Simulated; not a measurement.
# Cu4As4Se4, a composed functional: a self-consistent calculation at fixed positions

Program: an electronic-structure code (development build), plane waves with its own PAW datasets. The cell is a known structure type with other elements put in, at an estimated volume. It was generated, and needn't be a real material.

## Input

Lengths are in Å, energies in eV and positions fractional. Keys for the starting density, mixing and convergence are left out.

```yaml
crystal:
  lattice:
    - [11.695805, 0.0, 0.0]
    - [0.0, 5.62223, 0.0]
    - [0.0, 0.0, 3.863222]
  atoms:
    - { symbol: Cu, position: [0.32617, 0.43823, 0.22992] }
    - { symbol: Cu, position: [0.67383, 0.56177, 0.72992] }
    - { symbol: Cu, position: [0.17383, 0.93823, 0.72992] }
    - { symbol: Cu, position: [0.82617, 0.06177, 0.22992] }
    - { symbol: As, position: [0.48668, 0.14766, 0.21867] }
    - { symbol: As, position: [0.51332, 0.85234, 0.71867] }
    - { symbol: As, position: [0.01332, 0.64766, 0.71867] }
    - { symbol: As, position: [0.98668, 0.35234, 0.21867] }
    - { symbol: Se, position: [0.16668, 0.17903, 0.21283] }
    - { symbol: Se, position: [0.83332, 0.82097, 0.71283] }
    - { symbol: Se, position: [0.33332, 0.67903, 0.71283] }
    - { symbol: Se, position: [0.66668, 0.32097, 0.21283] }
kpoints:
  mp_grid: { grid: [2, 3, 5], shift: [0.0, 0.0, 0.0] }
magnetization:
  spin_polarized: false
scf:
  occupations: { method: gaussian, width: 0.2373 }
  lower_state_search: "off"
hamiltonian:
  pseudopotentials: { kind: paw }
  xc: { exchange: { b88: 0.61, slater: 0.39 }, correlation: pbe }
basis:
  ecutwfc: 420
```

## Result

- Free energy: -67339.0710 eV per cell, -5611.5893 eV per atom (its zero depends on the PAW datasets)
- Energy extrapolated to zero smearing: -67339.0443 eV per cell
- Valence electrons: 200
- k-points at the start of the run: 12
- Spin: not polarised

Electrons near each atom are the smooth valence density's integral over a sphere (radii in Å: Cu 1.40, As 1.40, Se 1.40). The spheres may overlap, only waves up to 11 Å⁻¹ are summed, and the values aren't ionic charges.

| Atom | Electrons |
|---|---|
| Cu 1 | 18.70 |
| Cu 2 | 18.70 |
| Cu 3 | 18.70 |
| Cu 4 | 18.70 |
| As 5 | 14.10 |
| As 6 | 14.10 |
| As 7 | 14.10 |
| As 8 | 14.10 |
| Se 9 | 15.22 |
| Se 10 | 15.22 |
| Se 11 | 15.22 |
| Se 12 | 15.22 |

Long-wave Fourier components of the smooth valence density, as its integral over the cell times exp(-iG·r), in electrons:

| h k l | d, Å | Re | Im |
|---|---|---|---|
| 2 0 0 | 5.848 | -16.8 | 0.00 |
| 1 1 0 | 5.067 | 10.7 | 0.00 |
| 1 -1 0 | 5.067 | 10.7 | 0.00 |
| 2 1 0 | 4.053 | -13.2 | 0.00 |
| 2 -1 0 | 4.053 | 13.2 | 0.00 |
| 2 0 1 | 3.223 | 17.3 | -1.56 |
| 2 0 -1 | 3.223 | -17.3 | -1.56 |
| 3 1 0 | 3.204 | -98.8 | 0.00 |
| 3 -1 0 | 3.204 | -98.8 | 0.00 |
| 0 1 1 | 3.184 | -94.4 | -18.7 |
| 0 1 -1 | 3.184 | 94.4 | -18.7 |
| 1 1 1 | 3.072 | 30.0 | 1.89 |
| 1 1 -1 | 3.072 | -30.0 | 1.89 |
| 1 -1 1 | 3.072 | 30.0 | 1.89 |

This state isn't known to be the ground state.
